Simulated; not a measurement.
# Cs3BeCl6, r2SCAN: a self-consistent calculation at fixed positions

Program: an electronic-structure code (development build), plane waves with its own PAW datasets. The cell is a known structure type with other elements put in, at an estimated volume. It was generated, and needn't be a real material.

## Input

Lengths are in Å, energies in eV and positions fractional. Keys for the starting density, mixing and convergence are left out.

```yaml
crystal:
  lattice:
    - [0.0, 5.31554, 5.31554]
    - [5.31554, 0.0, 5.31554]
    - [5.31554, 5.31554, 0.0]
  atoms:
    - { symbol: Cs, position: [0.25, 0.25, 0.25] }
    - { symbol: Cs, position: [0.75, 0.75, 0.75] }
    - { symbol: Cs, position: [0.0, 0.0, 0.0] }
    - { symbol: Be, position: [0.5, 0.5, 0.5] }
    - { symbol: Cl, position: [0.3076, 0.6924, 0.3076] }
    - { symbol: Cl, position: [0.3076, 0.6924, 0.6924] }
    - { symbol: Cl, position: [0.6924, 0.3076, 0.6924] }
    - { symbol: Cl, position: [0.6924, 0.3076, 0.3076] }
    - { symbol: Cl, position: [0.3076, 0.3076, 0.6924] }
    - { symbol: Cl, position: [0.6924, 0.6924, 0.3076] }
kpoints:
  mp_grid: { grid: [3, 3, 3], shift: [0.0, 0.0, 0.0] }
magnetization:
  spin_polarized: false
scf:
  occupations: { method: gaussian, width: 0.0456 }
  lower_state_search: "off"
hamiltonian:
  pseudopotentials: { kind: paw }
  xc: r2scan
basis:
  ecutwfc: 500
```

## Result

- Free energy: -23667.4148 eV per cell, -2366.7415 eV per atom (its zero depends on the PAW datasets)
- Energy extrapolated to zero smearing: -23667.4026 eV per cell
- Valence electrons: 71
- k-points at the start of the run: 4
- Spin: not polarised

Electrons near each atom are the smooth valence density's integral over a sphere (radii in Å: Cs 1.40, Be 1.31, Cl 1.28). The spheres may overlap, only waves up to 11 Å⁻¹ are summed, and the values aren't ionic charges.

| Atom | Electrons |
|---|---|
| Cs 1 | 6.67 |
| Cs 2 | 6.67 |
| Cs 3 | 6.72 |
| Be 4 | 3.16 |
| Cl 5 | 6.29 |
| Cl 6 | 6.29 |
| Cl 7 | 6.29 |
| Cl 8 | 6.29 |
| Cl 9 | 6.29 |
| Cl 10 | 6.29 |

Long-wave Fourier components of the smooth valence density, as its integral over the cell times exp(-iG·r), in electrons:

| h k l | d, Å | Re | Im |
|---|---|---|---|
| 0 0 1 | 6.138 | -7.53 | 0.00 |
| 0 1 0 | 6.138 | -7.53 | 0.00 |
| 1 0 0 | 6.138 | -7.53 | 0.00 |
| 1 1 1 | 6.138 | -7.53 | 0.00 |
| 0 1 1 | 5.316 | 9.51 | 0.00 |
| 1 0 1 | 5.316 | 9.51 | 0.00 |
| 1 1 0 | 5.316 | 9.51 | 0.00 |
| 0 1 -1 | 3.759 | 9.06 | 0.00 |
| 1 0 -1 | 3.759 | 9.06 | 0.00 |
| 1 1 2 | 3.759 | 9.06 | 0.00 |
| 1 2 1 | 3.759 | 9.06 | 0.00 |
| 1 -1 0 | 3.759 | 9.06 | 0.00 |
| 2 1 1 | 3.759 | 9.06 | 0.00 |
| 0 1 2 | 3.205 | 4.22 | 0.00 |

This state isn't known to be the ground state.
